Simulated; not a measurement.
# Tl4Zr2S6, PBE: a self-consistent calculation at fixed positions

Program: an electronic-structure code (development build), plane waves with its own PAW datasets. The cell is strained, with displaced atoms. It was generated, and needn't be a real material.

## Input

Lengths are in Å, energies in eV and positions fractional. Keys for the starting density, mixing and convergence are left out.

```yaml
crystal:
  lattice:
    - [7.787326, -0.045459, -0.096386]
    - [-0.021622, 3.690524, 0.053322]
    - [-1.439308, 0.151967, 10.029805]
  atoms:
    - { symbol: Tl, position: [0.066727, 0.261068, 0.65712] }
    - { symbol: Tl, position: [0.936753, 0.759976, 0.340459] }
    - { symbol: Tl, position: [0.752192, 0.268975, 0.006099] }
    - { symbol: Tl, position: [0.24954, 0.71945, 0.997061] }
    - { symbol: Zr, position: [0.413018, 0.261883, 0.334184] }
    - { symbol: Zr, position: [0.601753, 0.748067, 0.673403] }
    - { symbol: S, position: [0.127788, 0.253616, 0.19474] }
    - { symbol: S, position: [0.867987, 0.751601, 0.812165] }
    - { symbol: S, position: [0.451455, 0.253706, 0.785032] }
    - { symbol: S, position: [0.54597, 0.747324, 0.201715] }
    - { symbol: S, position: [0.689643, 0.246075, 0.517622] }
    - { symbol: S, position: [0.311619, 0.768086, 0.484315] }
kpoints:
  mp_grid: { grid: [3, 5, 2], shift: [0.0, 0.0, 0.5] }
magnetization:
  spin_polarized: false
scf:
  occupations: { method: fermi_dirac }
  lower_state_search: "off"
hamiltonian:
  pseudopotentials: { kind: paw }
  xc: pbe
basis:
  ecutwfc: 420
```

## Result

- Free energy: -59568.1153 eV per cell, -4964.0096 eV per atom (its zero depends on the PAW datasets)
- Energy extrapolated to zero smearing: -59568.1140 eV per cell
- Valence electrons: 112
- k-points at the start of the run: 15
- Spin: not polarised

Electrons near each atom are the smooth valence density's integral over a sphere (radii in Å: Tl 1.40, Zr 1.40, S 1.32). The spheres may overlap, only waves up to 11 Å⁻¹ are summed, and the values aren't ionic charges.

| Atom | Electrons |
|---|---|
| Tl 1 | 11.18 |
| Tl 2 | 11.20 |
| Tl 3 | 11.20 |
| Tl 4 | 11.20 |
| Zr 5 | 10.03 |
| Zr 6 | 10.13 |
| S 7 | 5.37 |
| S 8 | 5.43 |
| S 9 | 5.38 |
| S 10 | 5.37 |
| S 11 | 5.45 |
| S 12 | 5.42 |

Long-wave Fourier components of the smooth valence density, as the integral over the cell of the density times exp(-iG·r), in electrons:

| h k l | d, Å | Re | Im |
|---|---|---|---|
| 0 0 1 | 10.008 | -3.87 | 0.01 |
| 1 0 0 | 7.694 | -2.85 | 0.60 |
| 1 0 -1 | 6.612 | 7.75 | 0.49 |
| 1 0 1 | 5.691 | -5.64 | 0.10 |
| 0 0 2 | 5.004 | -3.26 | -0.54 |
| 1 0 -2 | 4.526 | -0.76 | -0.52 |
| 1 0 2 | 3.928 | 0.62 | -0.47 |
| 2 0 0 | 3.847 | 0.35 | -0.46 |
| 2 0 -1 | 3.792 | -31.4 | 1.65 |
| 0 1 0 | 3.689 | -2.97 | -0.07 |
| 0 1 1 | 3.494 | -0.76 | 0.25 |
| 0 1 -1 | 3.430 | -4.45 | 1.13 |
| 2 0 1 | 3.419 | -6.75 | -0.96 |
| 1 -1 0 | 3.336 | -0.85 | 0.77 |

This state isn't known to be the ground state.
